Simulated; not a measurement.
# Al4O8H2Na2, a composed functional: a self-consistent calculation at fixed positions

Program: an electronic-structure code (development build), plane waves with its own PAW datasets. The cell is a stack of two films. It was generated, and needn't be a real material.

## Input

Lengths are in Å, energies in eV and positions fractional. Keys for the starting density, mixing and convergence are left out.

```yaml
crystal:
  lattice:
    - [5.956221, -0.001394, 0.008978]
    - [0.331802, -2.857405, 0.000598]
    - [0.013568, -0.000311, 8.976245]
  atoms:
    - { symbol: Al, position: [0.921063, 0.962714, 0.345291] }
    - { symbol: Al, position: [0.653395, 0.572065, 0.133463] }
    - { symbol: O, position: [0.697586, 0.549358, 0.355611] }
    - { symbol: O, position: [0.867959, 0.950348, 0.137137] }
    - { symbol: O, position: [0.112754, 0.33799, 0.354902] }
    - { symbol: O, position: [0.450753, 0.166994, 0.134809] }
    - { symbol: H, position: [0.246067, 0.278433, 0.289513] }
    - { symbol: H, position: [0.331975, 0.271635, 0.077951] }
    - { symbol: Na, position: [0.243112, 0.823486, 0.655782] }
    - { symbol: Na, position: [0.11605, 0.316995, 0.912993] }
    - { symbol: Al, position: [0.742385, 0.335529, 0.668428] }
    - { symbol: Al, position: [0.594175, 0.825943, 0.918776] }
    - { symbol: O, position: [4.2e-05, 0.331321, 0.529311] }
    - { symbol: O, position: [0.864836, 0.820335, 0.785502] }
    - { symbol: O, position: [0.619216, 0.827379, 0.553577] }
    - { symbol: O, position: [0.48515, 0.3239, 0.795189] }
kpoints:
  mp_grid: { grid: [3, 6, 2], shift: [0.0, 0.0, 0.5] }
magnetization:
  spin_polarized: false
scf:
  occupations: { method: cold, width: 0.1033 }
  lower_state_search: "off"
hamiltonian:
  pseudopotentials: { kind: paw }
  xc: { exchange: r2scan, correlation: pbe }
basis:
  ecutwfc: 500
```

## Result

- Free energy: -9722.4242 eV per cell, -607.6515 eV per atom (its zero depends on the PAW datasets)
- Energy extrapolated to zero smearing: -9722.4237 eV per cell
- Valence electrons: 80
- k-points at the start of the run: 18
- Spin: not polarised

Electrons near each atom are the smooth valence density's integral over a sphere (radii in Å: Al 1.40, O 0.95, H 0.66, Na 1.40). The spheres may overlap, only waves up to 11 Å⁻¹ are summed, and the values aren't ionic charges.

| Atom | Electrons |
|---|---|
| Al 1 | 4.06 |
| Al 2 | 4.10 |
| O 3 | 5.74 |
| O 4 | 5.86 |
| O 5 | 6.05 |
| O 6 | 6.09 |
| H 7 | 1.01 |
| H 8 | 1.29 |
| Na 9 | 8.50 |
| Na 10 | 8.39 |
| Al 11 | 3.73 |
| Al 12 | 3.17 |
| O 13 | 5.73 |
| O 14 | 5.85 |
| O 15 | 5.67 |
| O 16 | 5.86 |

Long-wave Fourier components of the smooth valence density, as its integral over the cell times exp(-iG·r), in electrons:

| h k l | d, Å | Re | Im |
|---|---|---|---|
| 0 0 1 | 8.976 | -3.71 | 5.99 |
| 1 0 0 | 5.916 | 5.33 | 2.41 |
| 1 0 1 | 4.947 | 3.53 | -2.48 |
| 1 0 -1 | 4.933 | -9.03 | -1.50 |
| 0 0 2 | 4.488 | -4.33 | -1.09 |
| 1 0 2 | 3.581 | 3.31 | 7.26 |
| 1 0 -2 | 3.571 | 4.35 | -8.21 |
| 0 0 3 | 2.992 | -4.49 | -0.85 |
| 2 0 0 | 2.958 | 2.50 | -6.41 |
| 0 1 0 | 2.857 | -0.36 | -5.41 |
| 2 0 1 | 2.812 | 4.94 | 8.09 |
| 2 0 -1 | 2.807 | 4.35 | 8.74 |
| 0 1 1 | 2.723 | -2.83 | -6.74 |
| 0 1 -1 | 2.723 | 10.1 | -9.74 |

This state isn't known to be the ground state.
